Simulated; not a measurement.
# Rh5Re5, ωPBEh: a self-consistent calculation at fixed positions

Program: an electronic-structure code (development build), plane waves with its own PAW datasets. The cell is a known structure type with other elements put in, then strained and with its atoms displaced. It was generated, and needn't be a real material.

## Input

Lengths are in Å, energies in eV and positions fractional. Keys for the starting density, mixing and convergence are left out.

```yaml
crystal:
  lattice:
    - [0.001205, 4.099013, -0.00214]
    - [4.935431, -2.049857, 3.452445]
    - [4.938703, 2.05276, -3.456087]
  atoms:
    - { symbol: Rh, position: [0.016031, 0.984383, 0.026685] }
    - { symbol: Rh, position: [0.024697, 0.23283, 0.254745] }
    - { symbol: Rh, position: [0.020431, 0.73375, 0.737688] }
    - { symbol: Rh, position: [0.32292, 0.427596, 0.798442] }
    - { symbol: Rh, position: [0.661269, 0.530176, 0.223394] }
    - { symbol: Re, position: [0.967193, 0.480535, 0.499263] }
    - { symbol: Re, position: [0.721039, 0.841885, 0.472319] }
    - { symbol: Re, position: [0.367578, 0.141828, 0.549258] }
    - { symbol: Re, position: [0.409711, 0.800292, 0.997167] }
    - { symbol: Re, position: [0.55404, 0.218798, 0.038074] }
kpoints:
  mp_grid: { grid: [3, 2, 2], shift: [0, 0, 0] }
magnetization:
  spin_polarized: false
scf:
  occupations: { method: fermi_dirac, width: 0.0186 }
hamiltonian:
  pseudopotentials: { kind: paw }
  xc: wpbeh
basis:
  ecutwfc: 420
```

## Result

The hybrid ran on the mesh above. Its free energy and density were then corrected to a 5×3×3 mesh, by adding the change that a PBE run showed between the two meshes.

- Free energy: -86297.3297 eV per cell, -8629.7330 eV per atom (its zero depends on the PAW datasets)
- Valence electrons: 160
- k-points at the start of the run: 8
- Spin: not polarised

Electrons near each atom are the smooth valence density's integral over a sphere (radii in Å: Rh 1.40, Re 1.40). The spheres may overlap, only waves up to 11 Å⁻¹ are summed, and the values aren't ionic charges.

| Atom | Electrons |
|---|---|
| Rh 1 | 17.57 |
| Rh 2 | 17.62 |
| Rh 3 | 17.08 |
| Rh 4 | 16.92 |
| Rh 5 | 16.97 |
| Re 6 | 13.99 |
| Re 7 | 13.99 |
| Re 8 | 13.98 |
| Re 9 | 13.95 |
| Re 10 | 14.38 |

Long-wave Fourier components of the smooth valence density, as its integral over the cell times exp(-iG·r), in electrons:

| h k l | d, Å | Re | Im |
|---|---|---|---|
| 0 0 1 | 5.661 | 7.78 | -4.11 |
| 0 1 0 | 5.658 | -4.46 | -3.41 |
| 0 1 1 | 4.937 | -5.66 | -3.32 |
| 1 0 1 | 3.787 | 14.5 | -10.1 |
| 1 -1 0 | 3.785 | 17.0 | -10.3 |
| 1 -1 1 | 3.526 | 14.3 | -6.13 |
| 1 0 0 | 3.523 | 8.22 | -2.84 |
| 0 1 -1 | 3.453 | 24.9 | 2.28 |
| 0 1 2 | 2.972 | 27.8 | -3.57 |
| 0 2 1 | 2.970 | -10.6 | 0.62 |
| 1 0 2 | 2.871 | -9.63 | 4.09 |
| 1 -2 0 | 2.869 | 2.69 | 4.24 |
| 1 1 1 | 2.868 | -2.05 | -5.83 |
| 1 -1 -1 | 2.868 | -2.75 | 5.82 |

This state isn't known to be the ground state.
